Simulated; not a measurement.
# N4Be4Ca2, PBE0: a self-consistent calculation at fixed positions

Program: an electronic-structure code (development build), plane waves with its own PAW datasets. The cell is strained, with displaced atoms. It was generated, and needn't be a real material.

## Input

Lengths are in Å, energies in eV and positions fractional. Keys for the starting density, mixing and convergence are left out.

```yaml
crystal:
  lattice:
    - [-2.831377, 2.856986, 3.524441]
    - [2.825721, -2.823466, 3.492772]
    - [2.841469, 2.833558, -3.497344]
  atoms:
    - { symbol: "N", position: [0.324613, 0.816109, 0.153544] }
    - { symbol: "N", position: [0.831999, 0.673886, 0.506289] }
    - { symbol: "N", position: [0.684713, 0.168321, 0.840873] }
    - { symbol: "N", position: [0.169285, 0.326291, 0.49776] }
    - { symbol: Be, position: [0.875577, 0.371445, 0.250876] }
    - { symbol: Be, position: [0.372994, 0.11338, 0.502485] }
    - { symbol: Be, position: [0.115766, 0.629378, 0.749888] }
    - { symbol: Be, position: [0.619838, 0.878647, 0.503362] }
    - { symbol: Ca, position: [0.24328, 0.230333, 0.993464] }
    - { symbol: Ca, position: [0.746355, 0.747643, 0.001415] }
kpoints:
  mp_grid: { grid: [2, 3, 3], shift: [0, 0, 0] }
magnetization:
  spin_polarized: false
scf:
  occupations: { method: fermi_dirac }
hamiltonian:
  pseudopotentials: { kind: paw }
  xc: pbe0
basis:
  ecutwfc: 420
```

## Result

The hybrid ran on the mesh above. Its free energy and density were then corrected to a 4×4×5 mesh, by adding the change that a PBE run showed between the two meshes.

- Free energy: -5554.0148 eV per cell, -555.4015 eV per atom (its zero depends on the PAW datasets)
- Valence electrons: 48
- k-points at the start of the run: 10
- Spin: not polarised

Electrons near each atom are the smooth valence density's integral over a sphere (radii in Å: N 1.02, Be 1.31, Ca 1.40). The spheres may overlap, only waves up to 11 Å⁻¹ are summed, and the values aren't ionic charges.

| Atom | Electrons |
|---|---|
| N 1 | 5.04 |
| N 2 | 5.04 |
| N 3 | 5.06 |
| N 4 | 5.00 |
| Be 5 | 3.51 |
| Be 6 | 3.43 |
| Be 7 | 3.64 |
| Be 8 | 3.71 |
| Ca 9 | 8.45 |
| Ca 10 | 8.44 |

Long-wave Fourier components of the smooth valence density, as the integral over the cell of the density times exp(-iG·r), in electrons:

| h k l | d, Å | Re | Im |
|---|---|---|---|
| 1 0 0 | 4.441 | 0.76 | 0.10 |
| 1 0 -1 | 4.412 | 0.30 | -0.25 |
| 0 1 0 | 4.405 | 0.77 | 0.30 |
| 0 1 -1 | 4.399 | 0.31 | -0.12 |
| 0 0 1 | 4.023 | 8.11 | 0.45 |
| 1 -1 0 | 4.008 | 7.98 | 0.11 |
| 1 1 -1 | 3.509 | 6.54 | -0.87 |
| 1 -1 1 | 2.845 | 3.32 | 0.07 |
| 1 -1 -1 | 2.834 | 3.15 | -0.24 |
| 1 1 0 | 2.651 | -13.2 | -0.93 |
| 2 0 -1 | 2.650 | -13.7 | -0.05 |
| 1 1 -2 | 2.637 | -13.9 | -0.94 |
| 0 2 -1 | 2.630 | -13.5 | -1.67 |
| 1 0 1 | 2.400 | -7.45 | 0.11 |

This state isn't known to be the ground state.
